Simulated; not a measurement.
# AgHf3N, a composed functional: a self-consistent calculation at fixed positions

Program: an electronic-structure code (development build), plane waves with its own PAW datasets. The cell is a known structure type with other elements put in, then strained and with its atoms displaced. It was generated, and needn't be a real material.

## Input

Lengths are in Å, energies in eV and positions fractional. Keys for the starting density, mixing and convergence are left out.

```yaml
crystal:
  lattice:
    - [4.497068, 0.020765, 0.053292]
    - [0.020765, 4.444612, 0.031962]
    - [0.053292, 0.031962, 4.412014]
  atoms:
    - { symbol: Ag, position: [0.013168, 0.007324, 0.0019] }
    - { symbol: Hf, position: [0.994178, 0.504012, 0.497186] }
    - { symbol: Hf, position: [0.506581, 0.0005, 0.507795] }
    - { symbol: Hf, position: [0.494174, 0.495763, 0.006084] }
    - { symbol: "N", position: [0.497469, 0.496149, 0.48855] }
kpoints:
  mp_grid: { grid: [3, 3, 3], shift: [0, 0, 0] }
magnetization:
  spin_polarized: false
scf:
  occupations: { method: fermi_dirac, width: 0.024 }
hamiltonian:
  pseudopotentials: { kind: paw }
  xc: { exchange: pbe, correlation: pbe, exx: { coeff: 0.24 } }
basis:
  ecutwfc: 420
```

## Result

The hybrid ran on the mesh above. Its free energy and density were then corrected to a 4×4×4 mesh, by adding the change that a PBE run showed between the two meshes.

- Free energy: -55138.3630 eV per cell, -11027.6726 eV per atom (its zero depends on the PAW datasets)
- Valence electrons: 102
- k-points at the start of the run: 14
- Spin: not polarised

Electrons near each atom are the smooth valence density's integral over a sphere (radii in Å: Ag 1.40, Hf 1.40, N 1.02). The spheres may overlap, only waves up to 11 Å⁻¹ are summed, and the values aren't ionic charges.

| Atom | Electrons |
|---|---|
| Ag 1 | 18.21 |
| Hf 2 | 24.00 |
| Hf 3 | 24.03 |
| Hf 4 | 24.07 |
| N 5 | 5.11 |

Long-wave Fourier components of the smooth valence density, as its integral over the cell times exp(-iG·r), in electrons:

| h k l | d, Å | Re | Im |
|---|---|---|---|
| 1 0 0 | 4.496 | -9.74 | -0.49 |
| 0 1 0 | 4.444 | -9.66 | -0.92 |
| 0 0 1 | 4.411 | -9.57 | -0.63 |
| 1 0 1 | 3.187 | -1.40 | -3.50 |
| 1 1 0 | 3.175 | -1.39 | 0.18 |
| 0 1 1 | 3.153 | -1.28 | 0.59 |
| 1 -1 0 | 3.147 | -1.22 | -0.76 |
| 1 0 -1 | 3.112 | -1.24 | -2.65 |
| 0 1 -1 | 3.108 | -1.25 | -3.33 |
| 1 1 1 | 2.611 | 55.0 | -2.54 |
| 1 -1 1 | 2.570 | 54.4 | -1.29 |
| 1 -1 -1 | 2.554 | 54.1 | 1.56 |
| 1 1 -1 | 2.544 | 53.8 | 0.35 |
| 2 0 0 | 2.248 | 53.1 | -0.63 |

This state isn't known to be the ground state.
